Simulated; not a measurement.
# Cd3F6, a composed functional: a self-consistent calculation at fixed positions

Program: an electronic-structure code (development build), plane waves with its own PAW datasets. The cell is a known structure type with other elements put in, then strained and with its atoms displaced. It was generated, and needn't be a real material.

## Input

Lengths are in Å, energies in eV and positions fractional. Keys for the starting density, mixing and convergence are left out.

```yaml
crystal:
  lattice:
    - [5.207993, 0.068374, -0.169616]
    - [-2.544783, 4.635538, 0.165349]
    - [-0.187598, 0.10286, 5.949152]
  atoms:
    - { symbol: Cd, position: [0.478128, 0.996726, 0.361415] }
    - { symbol: Cd, position: [0.026459, 0.441844, 0.622753] }
    - { symbol: Cd, position: [0.530111, 0.537924, 0.993763] }
    - { symbol: F, position: [0.405595, 0.287009, 0.217406] }
    - { symbol: F, position: [0.726266, 0.152588, 0.555375] }
    - { symbol: F, position: [0.842655, 0.53629, 0.853748] }
    - { symbol: F, position: [0.283304, 0.418767, 0.765041] }
    - { symbol: F, position: [0.116522, 0.742907, 0.436311] }
    - { symbol: F, position: [0.598501, 0.876429, 0.135204] }
kpoints:
  mp_grid: { grid: [4, 4, 3], shift: [0.5, 0.0, 0.5] }
magnetization:
  spin_polarized: false
scf:
  occupations: { method: fermi_dirac }
  lower_state_search: "off"
hamiltonian:
  pseudopotentials: { kind: paw }
  xc:
    exchange: { pbe: { weight: 1.0, kappa: 0.571, mu: 0.1955 } }
    correlation: lda
basis:
  ecutwfc: 420
```

## Result

- Free energy: -29719.4260 eV per cell, -3302.1584 eV per atom (its zero depends on the PAW datasets)
- Energy extrapolated to zero smearing: -29719.4260 eV per cell
- Valence electrons: 102
- k-points at the start of the run: 24
- Spin: not polarised

Electrons near each atom are the smooth valence density's integral over a sphere (radii in Å: Cd 1.40, F 0.96). The spheres may overlap, only waves up to 11 Å⁻¹ are summed, and the values aren't ionic charges.

| Atom | Electrons |
|---|---|
| Cd 1 | 21.26 |
| Cd 2 | 21.99 |
| Cd 3 | 20.61 |
| F 4 | 6.99 |
| F 5 | 7.40 |
| F 6 | 6.87 |
| F 7 | 7.33 |
| F 8 | 7.02 |
| F 9 | 6.94 |

Long-wave Fourier components of the smooth valence density, as its integral over the cell times exp(-iG·r), in electrons:

| h k l | d, Å | Re | Im |
|---|---|---|---|
| 0 0 1 | 5.937 | -8.29 | -0.46 |
| 0 1 0 | 4.666 | -20.3 | -3.89 |
| 1 0 0 | 4.596 | -20.7 | -0.58 |
| 1 -1 0 | 4.489 | -18.5 | 6.18 |
| 0 1 1 | 3.734 | -11.7 | -24.1 |
| 1 -1 -1 | 3.714 | 51.2 | -3.62 |
| 1 0 -1 | 3.706 | -19.1 | -20.9 |
| 0 1 -1 | 3.607 | -25.7 | 40.5 |
| 1 0 1 | 3.566 | -23.6 | 36.9 |
| 1 -1 1 | 3.461 | 32.5 | -0.59 |
| 0 0 2 | 2.969 | 6.96 | 0.01 |
| 1 1 0 | 2.702 | -18.5 | 3.49 |
| 1 -2 0 | 2.638 | -23.2 | -0.90 |
| 2 -1 0 | 2.599 | -17.4 | -4.59 |

This state isn't known to be the ground state.
